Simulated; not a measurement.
# Ga4H4Ge4Ca4, a composed functional: a self-consistent calculation at fixed positions

Program: an electronic-structure code (development build), plane waves with its own PAW datasets. The cell is a slab in vacuum. It was generated, and needn't be a real material.

## Input

Lengths are in Å, energies in eV and positions fractional. Keys for the starting density, mixing and convergence are left out.

```yaml
crystal:
  lattice:
    - [4.115039, 0.0, 0.0]
    - [2.052364, 3.563422, 0.0]
    - [0.0, 0.0, 30.213636]
  atoms:
    - { symbol: Ga, position: [0.674308, 0.659112, 0.055982] }
    - { symbol: Ga, position: [0.672656, 0.685747, 0.212753] }
    - { symbol: Ga, position: [0.659843, 0.671507, 0.369851] }
    - { symbol: Ga, position: [0.658386, 0.679252, 0.52824] }
    - { symbol: H, position: [0.675648, 0.659749, 0.113517] }
    - { symbol: H, position: [0.675683, 0.662972, 0.270872] }
    - { symbol: H, position: [0.670474, 0.676831, 0.426246] }
    - { symbol: H, position: [0.688314, 0.655999, 0.584738] }
    - { symbol: Ge, position: [0.339086, 0.333607, 0.031822] }
    - { symbol: Ge, position: [0.331327, 0.33431, 0.18976] }
    - { symbol: Ge, position: [0.329571, 0.337705, 0.351212] }
    - { symbol: Ge, position: [0.347908, 0.329616, 0.507723] }
    - { symbol: Ca, position: [0.990788, 0.013381, 0.123989] }
    - { symbol: Ca, position: [0.98348, 0.013446, 0.280674] }
    - { symbol: Ca, position: [0.998373, 0.99145, 0.439294] }
    - { symbol: Ca, position: [0.01685, 0.002544, 0.597068] }
kpoints:
  mp_grid: { grid: [5, 5, 1], shift: [0.0, 0.5, 0.0] }
magnetization:
  spin_polarized: false
scf:
  occupations: { method: cold, width: 0.0183 }
  lower_state_search: "off"
hamiltonian:
  pseudopotentials: { kind: paw }
  xc: { exchange: { rpw86: 0.83, slater: 0.17 }, correlation: pbesol }
basis:
  ecutwfc: 420
```

## Result

- Free energy: -39778.5757 eV per cell, -2486.1610 eV per atom (its zero depends on the PAW datasets)
- Energy extrapolated to zero smearing: -39778.5754 eV per cell
- Valence electrons: 152
- k-points at the start of the run: 13
- Spin: not polarised

Electrons near each atom are the smooth valence density's integral over a sphere (radii in Å: Ga 1.40, H 0.66, Ge 1.40, Ca 1.40). The spheres may overlap, only waves up to 11 Å⁻¹ are summed, and the values aren't ionic charges.

| Atom | Electrons |
|---|---|
| Ga 1 | 12.21 |
| Ga 2 | 12.25 |
| Ga 3 | 12.30 |
| Ga 4 | 12.31 |
| H 5 | 0.68 |
| H 6 | 0.68 |
| H 7 | 0.69 |
| H 8 | 0.69 |
| Ge 9 | 12.84 |
| Ge 10 | 13.07 |
| Ge 11 | 13.10 |
| Ge 12 | 13.09 |
| Ca 13 | 8.51 |
| Ca 14 | 8.49 |
| Ca 15 | 8.48 |
| Ca 16 | 8.41 |

Long-wave Fourier components of the smooth valence density, as the integral over the cell of the density times exp(-iG·r), in electrons:

| h k l | d, Å | Re | Im |
|---|---|---|---|
| 0 0 1 | 30.214 | -23.1 | -66.7 |
| 0 0 2 | 15.107 | 23.6 | -17.9 |
| 0 0 3 | 10.071 | -7.90 | -5.65 |
| 0 0 4 | 7.553 | 8.58 | -21.7 |
| 0 0 5 | 6.043 | 13.1 | 4.95 |
| 0 0 6 | 5.036 | 15.2 | -46.6 |
| 0 0 7 | 4.316 | -33.0 | -14.0 |
| 0 0 8 | 3.777 | 2.87 | -3.68 |
| 1 0 0 | 3.566 | -18.2 | 1.16 |
| 0 1 0 | 3.563 | -16.1 | 0.16 |
| 1 1 0 | 3.561 | -18.1 | 1.02 |
| 1 0 1 | 3.541 | -0.89 | 8.19 |
| 1 0 -1 | 3.541 | -2.96 | -11.7 |
| 0 1 1 | 3.539 | -4.91 | 6.07 |

This state isn't known to be the ground state.
